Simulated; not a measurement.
# K8F7N, r2SCAN: a self-consistent calculation at fixed positions

Program: an electronic-structure code (development build), plane waves with its own PAW datasets. The cell is a crystal's, with a point defect. It was generated, and needn't be a real material.

## Input

Lengths are in Å, energies in eV and positions fractional. Keys for the starting density, mixing and convergence are left out.

```yaml
crystal:
  lattice:
    - [0.0, 5.38169941, 5.38169941]
    - [5.38169941, 0.0, 5.38169941]
    - [5.38169941, 5.38169941, 0.0]
  atoms:
    - { symbol: K, position: [0.0, 0.0, 0.0] }
    - { symbol: K, position: [0.0, 0.0, 0.5] }
    - { symbol: K, position: [0.0, 0.5, 0.0] }
    - { symbol: K, position: [0.0, 0.5, 0.5] }
    - { symbol: K, position: [0.5, 0.0, 0.0] }
    - { symbol: K, position: [0.5, 0.0, 0.5] }
    - { symbol: K, position: [0.5, 0.5, 0.0] }
    - { symbol: K, position: [0.5, 0.5, 0.5] }
    - { symbol: F, position: [0.25, 0.25, 0.25] }
    - { symbol: F, position: [0.25, 0.25, 0.75] }
    - { symbol: F, position: [0.25, 0.75, 0.25] }
    - { symbol: F, position: [0.25, 0.75, 0.75] }
    - { symbol: F, position: [0.75, 0.25, 0.25] }
    - { symbol: F, position: [0.75, 0.25, 0.75] }
    - { symbol: F, position: [0.75, 0.75, 0.25] }
    - { symbol: "N", position: [0.75, 0.75, 0.75], spin: 1.0 }
kpoints:
  mp_grid: { grid: [3, 3, 3], shift: [0.0, 0.0, 0.0] }
magnetization:
  spin_polarized: true
scf:
  occupations: { method: gaussian, width: 0.0851 }
hamiltonian:
  pseudopotentials: { kind: paw }
  xc: r2scan
basis:
  ecutwfc: 500
total_charge: -1
```

## Result

- Free energy: -18405.4568 eV per cell, -1150.3410 eV per atom (its zero depends on the PAW datasets)
- Energy extrapolated to zero smearing: -18405.4568 eV per cell
- Valence electrons: 127
- k-points at the start of the run: 14 (the crystal's symmetry wasn't imposed)
- Spin: collinear
- Total spin moment of the cell: about 1.0 μB

Electrons near each atom are the smooth valence density's integral over a sphere (radii in Å: K 1.40, F 0.96, N 1.02). The spheres may overlap, only waves up to 11 Å⁻¹ are summed, and the values aren't ionic charges. The spin moments are the program's own, from other spheres that don't overlap.

| Atom | Electrons | Spin moment, μB |
|---|---|---|
| K 1 | 7.86 | 0.00 |
| K 2 | 7.91 | 0.00 |
| K 3 | 7.91 | 0.00 |
| K 4 | 7.89 | 0.02 |
| K 5 | 7.89 | 0.02 |
| K 6 | 7.91 | 0.00 |
| K 7 | 7.91 | 0.00 |
| K 8 | 7.86 | 0.00 |
| F 9 | 6.72 | 0.00 |
| F 10 | 6.72 | 0.00 |
| F 11 | 6.72 | 0.00 |
| F 12 | 6.72 | 0.00 |
| F 13 | 6.72 | 0.00 |
| F 14 | 6.72 | 0.00 |
| F 15 | 6.72 | 0.00 |
| N 16 | 4.55 | 0.82 |

Long-wave Fourier components of the smooth valence density, as its integral over the cell times exp(-iG·r), in electrons:

| h k l | d, Å | Re | Im |
|---|---|---|---|
| 0 0 1 | 6.214 | 0.00 | -1.77 |
| 0 1 0 | 6.214 | 0.00 | -1.77 |
| 1 0 0 | 6.214 | 0.00 | -1.77 |
| 1 1 1 | 6.214 | 0.00 | 1.77 |
| 0 1 1 | 5.382 | 1.57 | 0.00 |
| 1 0 1 | 5.382 | 1.79 | 0.00 |
| 1 1 0 | 5.382 | 1.79 | 0.00 |
| 1 1 2 | 3.805 | -1.94 | 0.00 |
| 1 -1 0 | 3.805 | -1.94 | 0.00 |
| 0 1 -1 | 3.805 | -2.09 | 0.00 |
| 1 0 -1 | 3.805 | -1.94 | 0.00 |
| 1 2 1 | 3.805 | -1.94 | 0.00 |
| 2 1 1 | 3.805 | -2.09 | 0.00 |
| 1 -1 1 | 3.245 | 0.00 | -2.14 |

This state isn't known to be the ground state.
